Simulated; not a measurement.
# Pd3AuSm4Pb2, PBE: a self-consistent calculation at fixed positions

Program: an electronic-structure code (development build), plane waves with its own PAW datasets. The cell is a crystal's, with a point defect. It was generated, and needn't be a real material.

## Input

Lengths are in Å, energies in eV and positions fractional. Keys for the starting density, mixing and convergence are left out.

```yaml
crystal:
  lattice:
    - [8.021967, -0.04209, 0.129246]
    - [-0.04209, 8.147618, 0.014929]
    - [0.062207, 0.007185, 3.840109]
  atoms:
    - { symbol: Pd, position: [0.393604, 0.87906, 0.95645] }
    - { symbol: Pd, position: [0.125636, 0.3964, 0.039941] }
    - { symbol: Pd, position: [0.642492, 0.136304, 0.005195] }
    - { symbol: Au, position: [0.882721, 0.623607, 0.029902] }
    - { symbol: Sm, position: [0.16203, 0.695686, 0.546418] }
    - { symbol: Sm, position: [0.32306, 0.177844, 0.45215] }
    - { symbol: Sm, position: [0.861125, 0.327657, 0.504607] }
    - { symbol: Sm, position: [0.729487, 0.857761, 0.516142] }
    - { symbol: Pb, position: [0.004224, 0.008102, 0.99648] }
    - { symbol: Pb, position: [0.461863, 0.501734, 0.985326] }
kpoints:
  mp_grid: { grid: [3, 3, 5], shift: [0.5, 0.0, 0.5] }
magnetization:
  spin_polarized: false
scf:
  occupations: { method: fermi_dirac }
  lower_state_search: "off"
hamiltonian:
  pseudopotentials: { kind: paw }
  xc: pbe
basis:
  ecutwfc: 420
```

## Result

- Free energy: -90847.6336 eV per cell, -9084.7634 eV per atom (its zero depends on the PAW datasets)
- Energy extrapolated to zero smearing: -90846.0253 eV per cell
- Valence electrons: 165
- k-points at the start of the run: 23
- Spin: not polarised

Electrons near each atom are the smooth valence density's integral over a sphere (radii in Å: Pd 1.40, Au 1.40, Sm 1.40, Pb 1.40). The spheres may overlap, only waves up to 11 Å⁻¹ are summed, and the values aren't ionic charges.

| Atom | Electrons |
|---|---|
| Pd 1 | 17.20 |
| Pd 2 | 17.39 |
| Pd 3 | 17.24 |
| Au 4 | 17.97 |
| Sm 5 | 13.72 |
| Sm 6 | 13.67 |
| Sm 7 | 13.73 |
| Sm 8 | 13.72 |
| Pb 9 | 12.13 |
| Pb 10 | 12.01 |

Long-wave Fourier components of the smooth valence density, as its integral over the cell times exp(-iG·r), in electrons:

| h k l | d, Å | Re | Im |
|---|---|---|---|
| 0 1 0 | 8.147 | 1.02 | -0.34 |
| 1 0 0 | 8.018 | 10.1 | -0.59 |
| 1 -1 0 | 5.745 | -20.5 | 3.57 |
| 1 1 0 | 5.685 | -20.0 | 9.41 |
| 0 2 0 | 4.074 | -1.79 | 2.33 |
| 2 0 0 | 4.009 | -4.36 | 11.1 |
| 0 0 1 | 3.839 | 31.2 | -0.41 |
| 1 -2 0 | 3.647 | -8.92 | -1.20 |
| 1 2 0 | 3.616 | 6.41 | -0.33 |
| 2 -1 0 | 3.612 | 3.49 | -2.49 |
| 2 1 0 | 3.582 | -15.6 | -2.33 |
| 1 0 1 | 3.507 | -4.44 | -5.25 |
| 0 1 1 | 3.478 | -12.9 | 4.81 |
| 0 1 -1 | 3.467 | 4.74 | -3.72 |

This state isn't known to be the ground state.
